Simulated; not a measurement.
# EuScS2, PBEsol: a self-consistent calculation at fixed positions

Program: an electronic-structure code (development build), plane waves with its own PAW datasets. The cell is a known structure type with other elements put in, then strained and with its atoms displaced. It was generated, and needn't be a real material.

## Input

Lengths are in Å, energies in eV and positions fractional. Keys for the starting density, mixing and convergence are left out.

```yaml
crystal:
  lattice:
    - [3.651422, -0.02303, -4.7e-05]
    - [-1.845655, 3.187094, -0.070218]
    - [0.013208, -2.271145, 7.304693]
  atoms:
    - { symbol: Eu, position: [0.049697, 0.976403, 0.00685] }
    - { symbol: Sc, position: [0.475527, 0.931502, 0.461824] }
    - { symbol: S, position: [0.165813, 0.360571, 0.664714] }
    - { symbol: S, position: [0.80257, 0.577942, 0.341247] }
kpoints:
  mp_grid: { grid: [6, 6, 3], shift: [0.0, 0.0, 0.0] }
magnetization:
  spin_polarized: false
scf:
  occupations: { method: fermi_dirac, width: 0.1183 }
  lower_state_search: "off"
hamiltonian:
  pseudopotentials: { kind: paw }
  xc: pbesol
basis:
  ecutwfc: 420
```

## Result

- Free energy: -12544.7342 eV per cell, -3136.1835 eV per atom (its zero depends on the PAW datasets)
- Energy extrapolated to zero smearing: -12544.2027 eV per cell
- Valence electrons: 40
- k-points at the start of the run: 56
- Spin: not polarised

Electrons near each atom are the smooth valence density's integral over a sphere (radii in Å: Eu 1.40, Sc 1.40, S 1.32). The spheres may overlap, only waves up to 11 Å⁻¹ are summed, and the values aren't ionic charges.

| Atom | Electrons |
|---|---|
| Eu 1 | 14.73 |
| Sc 2 | 10.25 |
| S 3 | 5.39 |
| S 4 | 5.72 |

Long-wave Fourier components of the smooth valence density, as its integral over the cell times exp(-iG·r), in electrons:

| h k l | d, Å | Re | Im |
|---|---|---|---|
| 0 0 1 | 7.253 | 0.01 | -2.83 |
| 0 0 2 | 3.626 | 14.6 | 2.44 |
| 0 1 -1 | 3.160 | 2.58 | 0.49 |
| 1 -1 0 | 3.139 | 4.02 | -2.76 |
| 1 0 0 | 3.106 | 5.29 | -3.81 |
| 1 -1 1 | 3.072 | 9.79 | -4.37 |
| 1 0 -1 | 3.042 | 10.4 | -3.82 |
| 0 1 0 | 3.011 | 11.3 | 3.34 |
| 0 1 -2 | 2.794 | 18.9 | 2.78 |
| 1 -1 -1 | 2.721 | 16.1 | -6.61 |
| 1 0 1 | 2.699 | 15.8 | -0.66 |
| 1 -1 2 | 2.595 | 4.69 | -5.84 |
| 1 0 -2 | 2.577 | 5.29 | 0.21 |
| 0 1 1 | 2.513 | 7.25 | -1.89 |

This state isn't known to be the ground state.
